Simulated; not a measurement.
# Zn2Sc2, PBE: a self-consistent calculation at fixed positions

Program: an electronic-structure code (development build), plane waves with its own PAW datasets. The cell is strained, with displaced atoms. It was generated, and needn't be a real material.

## Input

Lengths are in Å, energies in eV and positions fractional. Keys for the starting density, mixing and convergence are left out.

```yaml
crystal:
  lattice:
    - [3.385966, -0.076289, -3.440757]
    - [0.011024, 3.378726, 0.087313]
    - [3.393624, 0.098337, 3.448415]
  atoms:
    - { symbol: Zn, position: [0.978197, 0.557305, 0.477543] }
    - { symbol: Zn, position: [0.521671, 0.514406, 0.99932] }
    - { symbol: Sc, position: [0.984589, 0.028542, 0.996478] }
    - { symbol: Sc, position: [0.487552, 0.003637, 0.50262] }
kpoints:
  mp_grid: { grid: [4, 5, 4], shift: [0.5, 0.0, 0.0] }
magnetization:
  spin_polarized: false
scf:
  occupations: { method: fermi_dirac }
  lower_state_search: "off"
hamiltonian:
  pseudopotentials: { kind: paw }
  xc: pbe
basis:
  ecutwfc: 420
```

## Result

- Free energy: -10911.1006 eV per cell, -2727.7751 eV per atom (its zero depends on the PAW datasets)
- Energy extrapolated to zero smearing: -10911.0352 eV per cell
- Valence electrons: 46
- k-points at the start of the run: 40
- Spin: not polarised

Electrons near each atom are the smooth valence density's integral over a sphere (radii in Å: Zn 1.40, Sc 1.40). The spheres may overlap, only waves up to 11 Å⁻¹ are summed, and the values aren't ionic charges.

| Atom | Electrons |
|---|---|
| Zn 1 | 11.29 |
| Zn 2 | 11.29 |
| Sc 3 | 9.46 |
| Sc 4 | 9.43 |

Long-wave Fourier components of the smooth valence density, as its integral over the cell times exp(-iG·r), in electrons:

| h k l | d, Å | Re | Im |
|---|---|---|---|
| 0 0 1 | 4.835 | 0.10 | -1.08 |
| 1 0 0 | 4.825 | -0.01 | 2.98 |
| 1 0 -1 | 3.441 | -4.12 | 2.53 |
| 1 0 1 | 3.390 | -3.84 | -0.04 |
| 0 1 0 | 3.375 | -3.71 | 2.62 |
| 0 1 1 | 2.822 | -0.23 | -1.78 |
| 1 -1 0 | 2.807 | 0.78 | -3.22 |
| 1 1 0 | 2.726 | -0.01 | -0.79 |
| 0 1 -1 | 2.716 | -1.06 | -4.17 |
| 1 -1 -1 | 2.474 | 24.7 | 4.15 |
| 0 0 2 | 2.417 | 24.6 | 2.17 |
| 2 0 0 | 2.413 | 24.1 | 1.77 |
| 1 1 1 | 2.400 | 24.5 | -2.33 |
| 1 -1 1 | 2.384 | 22.9 | 5.93 |

This state isn't known to be the ground state.
